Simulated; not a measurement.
# B2V2, PBE: a self-consistent calculation at fixed positions

Program: an electronic-structure code (development build), plane waves with its own PAW datasets. The cell is strained, with displaced atoms. It was generated, and needn't be a real material.

## Input

Lengths are in Å, energies in eV and positions fractional. Keys for the starting density, mixing and convergence are left out.

```yaml
crystal:
  lattice:
    - [2.973375, -0.029304, -0.0239]
    - [1.525302, -3.991947, -0.046936]
    - [0.022974, -0.025523, -2.982714]
  atoms:
    - { symbol: B, position: [0.428277, 0.184098, 0.786557] }
    - { symbol: B, position: [0.570427, 0.808489, 0.278378] }
    - { symbol: V, position: [0.169587, 0.701343, 0.748052] }
    - { symbol: V, position: [0.865919, 0.261847, 0.261479] }
kpoints:
  mp_grid: { grid: [6, 5, 6], shift: [0.0, 0.0, 0.5] }
magnetization:
  spin_polarized: false
scf:
  occupations: { method: fermi_dirac }
  lower_state_search: "off"
hamiltonian:
  pseudopotentials: { kind: paw }
  xc: pbe
basis:
  ecutwfc: 420
```

## Result

- Free energy: -6138.8591 eV per cell, -1534.7148 eV per atom (its zero depends on the PAW datasets)
- Energy extrapolated to zero smearing: -6138.8371 eV per cell
- Valence electrons: 32
- k-points at the start of the run: 90
- Spin: not polarised

Electrons near each atom are the smooth valence density's integral over a sphere (radii in Å: B 1.15, V 1.40). The spheres may overlap, only waves up to 11 Å⁻¹ are summed, and the values aren't ionic charges.

| Atom | Electrons |
|---|---|
| B 1 | 3.30 |
| B 2 | 3.28 |
| V 3 | 13.11 |
| V 4 | 13.11 |

Long-wave Fourier components of the smooth valence density, as the integral over the cell of the density times exp(-iG·r), in electrons:

| h k l | d, Å | Re | Im |
|---|---|---|---|
| 0 1 0 | 3.976 | -2.30 | -0.40 |
| 0 0 1 | 2.982 | -0.64 | 0.01 |
| 1 1 0 | 2.802 | 9.18 | -0.02 |
| 1 0 0 | 2.767 | 6.81 | -1.04 |
| 0 1 1 | 2.406 | -11.7 | -1.52 |
| 0 1 -1 | 2.366 | 11.7 | 1.56 |
| 1 1 1 | 2.063 | -9.65 | 0.39 |
| 1 0 1 | 2.037 | 9.48 | -1.38 |
| 1 1 -1 | 2.021 | 8.62 | 0.47 |
| 1 0 -1 | 2.020 | -10.0 | 0.67 |
| 1 2 0 | 1.998 | -8.92 | -1.11 |
| 0 2 0 | 1.988 | -10.9 | -2.41 |
| 1 -1 0 | 1.960 | -9.62 | 2.25 |
| 1 2 1 | 1.678 | -4.86 | -0.34 |

This state isn't known to be the ground state.
